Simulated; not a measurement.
# WF, a composed functional: a self-consistent calculation at fixed positions

Program: an electronic-structure code (development build), plane waves with its own PAW datasets. The cell is a known structure type with other elements put in, at an estimated volume. It was generated, and needn't be a real material.

## Input

Lengths are in Å, energies in eV and positions fractional. Keys for the starting density, mixing and convergence are left out.

```yaml
crystal:
  lattice:
    - [0.0, 2.286561, 2.286561]
    - [2.286561, 0.0, 2.286561]
    - [2.286561, 2.286561, 0.0]
  atoms:
    - { symbol: W, position: [0.0, 0.0, 0.0] }
    - { symbol: F, position: [0.5, 0.5, 0.5] }
kpoints:
  mp_grid: { grid: [7, 7, 7], shift: [0.0, 0.0, 0.0] }
magnetization:
  spin_polarized: false
scf:
  occupations: { method: gaussian, width: 0.0784 }
  lower_state_search: "off"
hamiltonian:
  pseudopotentials: { kind: paw }
  xc: { exchange: b88, correlation: vwn5 }
basis:
  ecutwfc: 420
```

## Result

- Free energy: -11322.5352 eV per cell, -5661.2676 eV per atom (its zero depends on the PAW datasets)
- Energy extrapolated to zero smearing: -11322.5303 eV per cell
- Valence electrons: 21
- k-points at the start of the run: 20
- Spin: not polarised

Electrons near each atom are the smooth valence density's integral over a sphere (radii in Å: W 1.40, F 0.96). The spheres may overlap, only waves up to 11 Å⁻¹ are summed, and the values aren't ionic charges.

| Atom | Electrons |
|---|---|
| W 1 | 12.29 |
| F 2 | 6.84 |

Long-wave Fourier components of the smooth valence density, as its integral over the cell times exp(-iG·r), in electrons:

| h k l | d, Å | Re | Im |
|---|---|---|---|
| 0 1 0 | 2.640 | 1.32 | 0.00 |
| 1 0 0 | 2.640 | 1.32 | 0.00 |
| 1 1 1 | 2.640 | 1.32 | 0.00 |
| 0 0 1 | 2.640 | 1.32 | 0.00 |
| 0 1 1 | 2.287 | 9.44 | 0.00 |
| 1 0 1 | 2.287 | 9.44 | 0.00 |
| 1 1 0 | 2.287 | 9.44 | 0.00 |
| 1 1 2 | 1.617 | 5.50 | 0.00 |
| 1 -1 0 | 1.617 | 5.50 | 0.00 |
| 0 1 -1 | 1.617 | 5.50 | 0.00 |
| 1 0 -1 | 1.617 | 5.50 | 0.00 |
| 1 2 1 | 1.617 | 5.50 | 0.00 |
| 2 1 1 | 1.617 | 5.50 | 0.00 |
| 0 1 2 | 1.379 | -1.06 | 0.00 |

This state isn't known to be the ground state.
